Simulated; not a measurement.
# Cl8Rb4Cr2, PBE with on-site exact exchange: a self-consistent calculation at fixed positions

Program: an electronic-structure code (development build), plane waves with its own PAW datasets. The cell is a known structure type with other elements put in, at an estimated volume. It was generated, and needn't be a real material.

## Input

Lengths are in Å, energies in eV and positions fractional. Keys for the starting density, mixing and convergence are left out.

```yaml
crystal:
  lattice:
    - [0.0, 5.03232388, 0.0]
    - [10.06464777, 0.0, 0.0]
    - [2.51616144, 2.51616144, -8.04175318]
  atoms:
    - { symbol: Cl, position: [0.1546, 0.0773, 0.6908] }
    - { symbol: Cl, position: [0.1546, 0.5773, 0.6908] }
    - { symbol: Cl, position: [0.8454, 0.4227, 0.3092] }
    - { symbol: Cl, position: [0.8454, 0.9227, 0.3092] }
    - { symbol: Rb, position: [0.3551, 0.17755, 0.2898] }
    - { symbol: Rb, position: [0.3551, 0.67755, 0.2898] }
    - { symbol: Rb, position: [0.6449, 0.32245, 0.7102] }
    - { symbol: Rb, position: [0.6449, 0.82245, 0.7102] }
    - { symbol: Cl, position: [0.5, 0.0, 0.0] }
    - { symbol: Cl, position: [0.5, 0.5, 0.0] }
    - { symbol: Cl, position: [0.0, 0.25, 0.0] }
    - { symbol: Cl, position: [0.0, 0.75, 0.0] }
    - { symbol: Cr, position: [0.0, 0.0, 0.0], spin: 3.0 }
    - { symbol: Cr, position: [0.0, 0.5, 0.0], spin: -3.0 }
kpoints:
  mp_grid: { grid: [4, 2, 3], shift: [0.5, 0.5, 0.5] }
magnetization:
  spin_polarized: true
scf:
  occupations: { method: fermi_dirac }
hamiltonian:
  pseudopotentials: { kind: paw }
  xc: pbe
  hubbard:
    projectors: all-electron-ortho-atomic
    sites: [{ species: Cr, l: d, exx: { coeff: 0.1 } }]
basis:
  ecutwfc: 420
```

## Result

- Free energy: -28479.0106 eV per cell, -2034.2150 eV per atom (its zero depends on the PAW datasets)
- Energy extrapolated to zero smearing: -28478.9971 eV per cell
- Valence electrons: 120
- k-points at the start of the run: 12
- Spin: collinear
- Total spin moment of the cell: about -8.0 μB

Electrons near each atom are the smooth valence density's integral over a sphere (radii in Å: Cl 1.28, Rb 1.40, Cr 1.40). The spheres may overlap, only waves up to 11 Å⁻¹ are summed, and the values aren't ionic charges. The spin moments are the program's own, from other spheres that don't overlap.

| Atom | Electrons | Spin moment, μB |
|---|---|---|
| Cl 1 | 6.23 | 0.01 |
| Cl 2 | 6.23 | 0.01 |
| Cl 3 | 6.23 | 0.01 |
| Cl 4 | 6.23 | 0.01 |
| Rb 5 | 7.45 | 0.00 |
| Rb 6 | 7.45 | 0.00 |
| Rb 7 | 7.45 | 0.00 |
| Rb 8 | 7.45 | 0.00 |
| Cl 9 | 6.27 | 0.00 |
| Cl 10 | 6.27 | 0.00 |
| Cl 11 | 6.27 | 0.00 |
| Cl 12 | 6.27 | 0.00 |
| Cr 13 | 12.97 | -3.51 |
| Cr 14 | 12.97 | -3.51 |

Long-wave Fourier components of the smooth valence density, as its integral over the cell times exp(-iG·r), in electrons:

| h k l | d, Å | Re | Im |
|---|---|---|---|
| 0 0 1 | 8.042 | 34.7 | 0.00 |
| 0 2 0 | 4.803 | 19.9 | 0.00 |
| 1 0 1 | 4.803 | 19.9 | 0.00 |
| 1 0 0 | 4.803 | 19.9 | 0.00 |
| 0 2 1 | 4.803 | 19.9 | 0.00 |
| 0 0 2 | 4.021 | 6.87 | 0.00 |
| 0 2 -1 | 3.669 | 22.2 | 0.00 |
| 1 0 2 | 3.669 | 22.2 | 0.00 |
| 1 0 -1 | 3.669 | 22.2 | 0.00 |
| 0 2 2 | 3.669 | 22.2 | 0.00 |
| 1 2 1 | 3.558 | 40.7 | 0.00 |
| 1 -2 0 | 3.558 | 40.7 | 0.00 |
| 1 2 0 | 3.254 | -6.56 | 0.00 |
| 1 -2 1 | 3.254 | -6.56 | 0.00 |

This state isn't known to be the ground state.
